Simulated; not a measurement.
# Si2Os2Ho, PBE: a self-consistent calculation at fixed positions

Program: an electronic-structure code (development build), plane waves with its own PAW datasets. The cell matches entry 1538240 of the Crystallography Open Database, at 1.005 times its volume per atom.

## Input

Lengths are in Å, energies in eV and positions fractional. Keys for the starting density, mixing and convergence are left out.

```yaml
crystal:
  lattice:
    - [0.0, 4.131529, 0.0]
    - [4.131529, 0.0, 0.0]
    - [2.065764, 2.065764, -4.841483]
  atoms:
    - { symbol: Si, position: [0.381, 0.381, 0.238] }
    - { symbol: Si, position: [0.619, 0.619, 0.762] }
    - { symbol: Os, position: [0.75, 0.25, 0.5] }
    - { symbol: Os, position: [0.25, 0.75, 0.5] }
    - { symbol: Ho, position: [0.0, 0.0, 0.0] }
kpoints:
  mp_grid: { grid: [5, 5, 4], shift: [0.5, 0.5, 0.5] }
magnetization:
  spin_polarized: false
scf:
  occupations: { method: fermi_dirac }
  lower_state_search: "off"
hamiltonian:
  pseudopotentials: { kind: paw }
  xc: pbe
basis:
  ecutwfc: 420
```

## Result

- Free energy: -35360.8056 eV per cell, -7072.1611 eV per atom (its zero depends on the PAW datasets)
- Energy extrapolated to zero smearing: -35360.4372 eV per cell
- Valence electrons: 61
- k-points at the start of the run: 30
- Spin: not polarised

Electrons near each atom are the smooth valence density's integral over a sphere (radii in Å: Si 1.40, Os 1.40, Ho 1.40). The spheres may overlap, only waves up to 11 Å⁻¹ are summed, and the values aren't ionic charges.

| Atom | Electrons |
|---|---|
| Si 1 | 4.12 |
| Si 2 | 4.12 |
| Os 3 | 15.08 |
| Os 4 | 15.08 |
| Ho 5 | 18.97 |

Long-wave Fourier components of the smooth valence density, as its integral over the cell times exp(-iG·r), in electrons:

| h k l | d, Å | Re | Im |
|---|---|---|---|
| 0 0 1 | 4.841 | -7.88 | 0.00 |
| 0 1 0 | 3.800 | 12.9 | 0.00 |
| 0 1 1 | 3.800 | 12.9 | 0.00 |
| 1 0 0 | 3.800 | 12.9 | 0.00 |
| 1 0 1 | 3.800 | 12.9 | 0.00 |
| 1 -1 0 | 2.921 | -2.34 | 0.00 |
| 1 1 1 | 2.921 | -2.34 | 0.00 |
| 0 1 2 | 2.543 | 12.7 | 0.00 |
| 1 0 2 | 2.543 | 12.7 | 0.00 |
| 0 1 -1 | 2.543 | 12.7 | 0.00 |
| 1 0 -1 | 2.543 | 12.7 | 0.00 |
| 1 1 2 | 2.501 | 26.4 | 0.00 |
| 1 -1 1 | 2.501 | 26.4 | 0.00 |
| 1 -1 -1 | 2.501 | 26.4 | 0.00 |

This state isn't known to be the ground state.
